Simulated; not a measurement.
# Ir2O4, r2SCAN +U with spin-orbit coupling: a self-consistent calculation at fixed positions

Program: an electronic-structure code (development build), plane waves with its own PAW datasets. The cell is a known structure type with other elements put in, at an estimated volume. It was generated, and needn't be a real material.

## Input

Lengths are in Å, energies in eV and positions fractional. Keys for the starting density, mixing and convergence are left out.

```yaml
crystal:
  lattice:
    - [4.57479684, 0.0, 0.0]
    - [0.0, 4.57479684, 0.0]
    - [0.0, 0.0, 3.00725038]
  atoms:
    - { symbol: Ir, position: [0.0, 0.0, 0.0] }
    - { symbol: Ir, position: [0.5, 0.5, 0.5] }
    - { symbol: O, position: [0.304, 0.304, 0.0] }
    - { symbol: O, position: [0.696, 0.696, 0.0] }
    - { symbol: O, position: [0.804, 0.196, 0.5] }
    - { symbol: O, position: [0.196, 0.804, 0.5] }
kpoints:
  mp_grid: { grid: [4, 4, 6], shift: [0.0, 0.0, 0.0] }
magnetization:
  noncollinear: true
  spin_orbit: true
scf:
  occupations: { method: fermi_dirac, width: 0.045 }
hamiltonian:
  pseudopotentials: { kind: paw_fr }
  xc: r2scan
  hubbard:
    projectors: all-electron-ortho-atomic
    sites: [{ species: Ir, l: d, u_eff: 3.25 }]
basis:
  ecutwfc: 500
```

## Result

- Free energy: -26112.5009 eV per cell, -4352.0835 eV per atom (its zero depends on the PAW datasets)
- Energy extrapolated to zero smearing: -26112.4916 eV per cell
- Valence electrons: 58
- k-points at the start of the run: 24
- Spin: spinor wavefunctions, with every site's spin moment under 0.01 μB

Electrons near each atom are the smooth valence density's integral over a sphere (radii in Å: Ir 1.40, O 0.95). The spheres may overlap, only waves up to 11 Å⁻¹ are summed, and the values aren't ionic charges.

| Atom | Electrons |
|---|---|
| Ir 1 | 16.70 |
| Ir 2 | 16.70 |
| O 3 | 5.83 |
| O 4 | 5.83 |
| O 5 | 5.83 |
| O 6 | 5.83 |

Eigenvalues of the Hubbard occupation matrices (spin and orbital together):

- Ir 1 5d: 0.39 0.39 0.41 0.41 0.79 0.79 0.94 0.94 0.98 0.98
- Ir 2 5d: 0.39 0.39 0.41 0.41 0.79 0.79 0.94 0.94 0.98 0.98

Long-wave Fourier components of the smooth valence density, as its integral over the cell times exp(-iG·r), in electrons:

| h k l | d, Å | Re | Im |
|---|---|---|---|
| 1 1 0 | 3.235 | 22.9 | 0.00 |
| 1 -1 0 | 3.235 | 22.9 | 0.00 |
| 0 1 1 | 2.513 | 11.0 | 0.00 |
| 0 1 -1 | 2.513 | 11.0 | 0.00 |
| 1 0 1 | 2.513 | 11.0 | 0.00 |
| 1 0 -1 | 2.513 | 11.0 | 0.00 |
| 0 2 0 | 2.287 | 3.35 | 0.00 |
| 2 0 0 | 2.287 | 3.35 | 0.00 |
| 1 1 1 | 2.203 | -12.0 | 0.00 |
| 1 1 -1 | 2.203 | -12.0 | 0.00 |
| 1 -1 1 | 2.203 | 12.0 | 0.00 |
| 1 -1 -1 | 2.203 | 12.0 | 0.00 |
| 1 2 0 | 2.046 | 7.41 | 0.00 |
| 1 -2 0 | 2.046 | -7.41 | 0.00 |

A later search on this cell and these settings reached a state 6.6 meV per atom lower, so the state above isn't the ground state.
